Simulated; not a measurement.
# Sb2Mn4Na6O12, PBE +U: a self-consistent calculation at fixed positions

Program: an electronic-structure code (development build), plane waves with its own PAW datasets. The cell is a slab in vacuum. It was generated, and needn't be a real material.

## Input

Lengths are in Å, energies in eV and positions fractional. Keys for the starting density, mixing and convergence are left out.

```yaml
crystal:
  lattice:
    - [5.331953, 0.0, 0.0]
    - [0.608177, 5.586467, 0.0]
    - [0.0, 0.0, 25.53213551]
  atoms:
    - { symbol: Sb, position: [0.179442, 0.089639, 0.3957364] }
    - { symbol: Sb, position: [0.608207, 0.318019, 0.57150421] }
    - { symbol: Mn, position: [0.714144, 0.028984, 0.33431528], spin: 4.5 }
    - { symbol: Mn, position: [0.137159, 0.232089, 0.51862242], spin: 4.5 }
    - { symbol: Mn, position: [0.660448, 0.15904, 0.46022749], spin: -4.5 }
    - { symbol: Mn, position: [0.082348, 0.368079, 0.63625703], spin: -4.5 }
    - { symbol: Na, position: [0.4024, 0.696025, 0.48660798] }
    - { symbol: Na, position: [0.803239, 0.900074, 0.66708621] }
    - { symbol: Na, position: [0.443863, 0.559356, 0.36723837] }
    - { symbol: Na, position: [0.86578, 0.762234, 0.54356904] }
    - { symbol: Na, position: [0.936254, 0.611402, 0.42641852] }
    - { symbol: Na, position: [0.340438, 0.821616, 0.60492801] }
    - { symbol: O, position: [0.345006, 0.220811, 0.33291379] }
    - { symbol: O, position: [0.763984, 0.433693, 0.50801193] }
    - { symbol: O, position: [0.513382, 0.874397, 0.40764334] }
    - { symbol: O, position: [0.939319, 0.101879, 0.5861257] }
    - { symbol: O, position: [0.01205, 0.961697, 0.46398988] }
    - { symbol: O, position: [0.440016, 0.169012, 0.64500034] }
    - { symbol: O, position: [0.853853, 0.273704, 0.38642147] }
    - { symbol: O, position: [0.261637, 0.512416, 0.56181286] }
    - { symbol: O, position: [0.074288, 0.856517, 0.35554502] }
    - { symbol: O, position: [0.512762, 0.039745, 0.5306773] }
    - { symbol: O, position: [0.298307, 0.340355, 0.44369504] }
    - { symbol: O, position: [0.710559, 0.549414, 0.61505267] }
kpoints:
  mp_grid: { grid: [4, 3, 1], shift: [0.5, 0.5, 0.0] }
magnetization:
  spin_polarized: true
scf:
  occupations: { method: fermi_dirac }
hamiltonian:
  pseudopotentials: { kind: paw }
  xc: pbe
  hubbard:
    sites: [{ species: Mn, l: d, u_eff: 1.48 }]
    projectors: all-electron-ortho-atomic
efield:
  axis: 3
  dipole_correction: true
basis:
  ecutwfc: 420
```

## Result

- Free energy: -44291.7641 eV per cell, -1845.4902 eV per atom (its zero depends on the PAW datasets)
- Energy extrapolated to zero smearing: -44291.6932 eV per cell
- Valence electrons: 216
- k-points at the start of the run: 6
- Spin: collinear

Electrons near each atom are the smooth valence density's integral over a sphere (radii in Å: Sb 1.40, Mn 1.40, Na 1.40, O 0.95). The spheres may overlap, only waves up to 11 Å⁻¹ are summed, and the values aren't ionic charges. The spin moments are the program's own, from other spheres that don't overlap.

| Atom | Electrons | Spin moment, μB |
|---|---|---|
| Sb 1 | 14.21 | 0.00 |
| Sb 2 | 14.02 | 0.00 |
| Mn 3 | 13.98 | 3.99 |
| Mn 4 | 14.33 | 4.01 |
| Mn 5 | 14.39 | -3.82 |
| Mn 6 | 14.00 | -3.96 |
| Na 7 | 8.52 | 0.00 |
| Na 8 | 8.26 | 0.00 |
| Na 9 | 8.54 | 0.00 |
| Na 10 | 8.61 | 0.00 |
| Na 11 | 8.51 | 0.00 |
| Na 12 | 8.54 | 0.00 |
| O 13 | 5.64 | 0.00 |
| O 14 | 5.78 | 0.00 |
| O 15 | 5.68 | 0.01 |
| O 16 | 5.70 | -0.04 |
| O 17 | 5.70 | 0.03 |
| O 18 | 5.56 | -0.02 |
| O 19 | 5.75 | 0.03 |
| O 20 | 5.72 | -0.01 |
| O 21 | 5.80 | 0.01 |
| O 22 | 5.74 | 0.00 |
| O 23 | 5.72 | 0.03 |
| O 24 | 5.77 | -0.01 |

Long-wave Fourier components of the smooth valence density, as its integral over the cell times exp(-iG·r), in electrons:

| h k l | d, Å | Re | Im |
|---|---|---|---|
| 0 0 1 | 25.532 | -173 | -6.96 |
| 0 0 2 | 12.766 | 75.1 | 5.94 |
| 0 0 3 | 8.511 | 11.8 | 2.42 |
| 0 0 4 | 6.383 | -41.7 | -9.72 |
| 0 1 0 | 5.587 | 18.9 | -34.5 |
| 0 1 1 | 5.457 | -10.5 | 11.1 |
| 0 1 -1 | 5.457 | -10.5 | 45.7 |
| 1 0 0 | 5.301 | -0.76 | 4.04 |
| 1 0 1 | 5.190 | -1.07 | 3.90 |
| 1 0 -1 | 5.190 | 2.16 | -7.00 |
| 0 1 2 | 5.118 | -8.05 | 8.39 |
| 0 1 -2 | 5.118 | -3.30 | -37.5 |
| 0 0 5 | 5.106 | 19.9 | 9.07 |
| 1 0 2 | 4.895 | 2.42 | -6.27 |

This state isn't known to be the ground state.
